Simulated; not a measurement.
# SeSc, Hartree-Fock: a self-consistent calculation at fixed positions

Program: an electronic-structure code (development build), plane waves with its own PAW datasets. The cell matches entry 1537916 of the Crystallography Open Database, at 1.018 times its volume per atom.

## Input

Lengths are in Å, energies in eV and positions fractional. Keys for the starting density, mixing and convergence are left out.

```yaml
crystal:
  lattice:
    - [0.0, 2.734263, 2.734263]
    - [2.734263, 0.0, 2.734263]
    - [2.734263, 2.734263, 0.0]
  atoms:
    - { symbol: Se, position: [0.5, 0.5, 0.5] }
    - { symbol: Sc, position: [0.0, 0.0, 0.0] }
kpoints:
  mp_grid: { grid: [3, 3, 3], shift: [0, 0, 0] }
magnetization:
  spin_polarized: false
scf:
  occupations: { method: fermi_dirac }
hamiltonian:
  pseudopotentials: { kind: paw }
  xc: hf
basis:
  ecutwfc: 420
```

## Result

The hybrid ran on the mesh above. Its free energy and density were then corrected to a 6×6×6 mesh, by adding the change that a PBE run showed between the two meshes.

- Free energy: -7546.5517 eV per cell, -3773.2758 eV per atom (its zero depends on the PAW datasets)
- Valence electrons: 27
- k-points at the start of the run: 4
- Spin: not polarised

Electrons near each atom are the smooth valence density's integral over a sphere (radii in Å: Se 1.40, Sc 1.40). The spheres may overlap, only waves up to 11 Å⁻¹ are summed, and the values aren't ionic charges.

| Atom | Electrons |
|---|---|
| Se 1 | 15.41 |
| Sc 2 | 9.32 |

Long-wave Fourier components of the smooth valence density, as its integral over the cell times exp(-iG·r), in electrons:

| h k l | d, Å | Re | Im |
|---|---|---|---|
| 0 0 1 | 3.157 | -4.89 | 0.00 |
| 0 1 0 | 3.157 | -4.89 | 0.00 |
| 1 0 0 | 3.157 | -4.89 | 0.00 |
| 1 1 1 | 3.157 | -4.89 | 0.00 |
| 0 1 1 | 2.734 | 15.9 | 0.00 |
| 1 0 1 | 2.734 | 15.9 | 0.00 |
| 1 1 0 | 2.734 | 15.9 | 0.00 |
| 0 1 -1 | 1.933 | 11.3 | 0.00 |
| 1 0 -1 | 1.933 | 11.3 | 0.00 |
| 1 1 2 | 1.933 | 11.3 | 0.00 |
| 1 2 1 | 1.933 | 11.3 | 0.00 |
| 1 -1 0 | 1.933 | 11.3 | 0.00 |
| 2 1 1 | 1.933 | 11.3 | 0.00 |
| 1 1 -1 | 1.649 | -3.29 | 0.00 |

A later search on this cell and these settings reached a state 162 meV per atom lower, so the state above isn't the ground state.
